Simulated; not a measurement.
# Zr2Ir, PBE: a self-consistent calculation at fixed positions

Program: an electronic-structure code (development build), plane waves with its own PAW datasets. The cell is a known structure type with other elements put in, at an estimated volume. It was generated, and needn't be a real material.

## Input

Lengths are in Å, energies in eV and positions fractional. Keys for the starting density, mixing and convergence are left out.

```yaml
crystal:
  lattice:
    - [0.0, 3.219724, 0.0]
    - [3.219724, 0.0, 0.0]
    - [1.609862, 1.609862, -5.658133]
  atoms:
    - { symbol: Zr, position: [0.34, 0.34, 0.32] }
    - { symbol: Zr, position: [0.66, 0.66, 0.68] }
    - { symbol: Ir, position: [0.0, 0.0, 0.0] }
kpoints:
  mp_grid: { grid: [6, 6, 3], shift: [0.5, 0.5, 0.0] }
magnetization:
  spin_polarized: false
scf:
  occupations: { method: fermi_dirac }
  lower_state_search: "off"
hamiltonian:
  pseudopotentials: { kind: paw }
  xc: pbe
basis:
  ecutwfc: 420
```

## Result

- Free energy: -20304.6663 eV per cell, -6768.2221 eV per atom (its zero depends on the PAW datasets)
- Energy extrapolated to zero smearing: -20304.6342 eV per cell
- Valence electrons: 41
- k-points at the start of the run: 33
- Spin: not polarised

Electrons near each atom are the smooth valence density's integral over a sphere (radii in Å: Zr 1.40, Ir 1.40). The spheres may overlap, only waves up to 11 Å⁻¹ are summed, and the values aren't ionic charges.

| Atom | Electrons |
|---|---|
| Zr 1 | 10.13 |
| Zr 2 | 10.13 |
| Ir 3 | 15.89 |

Long-wave Fourier components of the smooth valence density, as the integral over the cell of the density times exp(-iG·r), in electrons:

| h k l | d, Å | Re | Im |
|---|---|---|---|
| 0 0 1 | 5.658 | 6.31 | 0.00 |
| 0 1 0 | 3.097 | 3.69 | 0.00 |
| 0 1 1 | 3.097 | 3.69 | 0.00 |
| 1 0 0 | 3.097 | 3.69 | 0.00 |
| 1 0 1 | 3.097 | 3.69 | 0.00 |
| 0 0 2 | 2.829 | 2.39 | 0.00 |
| 0 1 2 | 2.449 | 16.7 | 0.00 |
| 0 1 -1 | 2.449 | 16.7 | 0.00 |
| 1 0 2 | 2.449 | 16.7 | 0.00 |
| 1 0 -1 | 2.449 | 16.7 | 0.00 |
| 1 1 1 | 2.277 | 14.9 | 0.00 |
| 1 -1 0 | 2.277 | 14.9 | 0.00 |
| 1 1 0 | 2.112 | 3.30 | 0.00 |
| 1 1 2 | 2.112 | 3.30 | 0.00 |

This state isn't known to be the ground state.
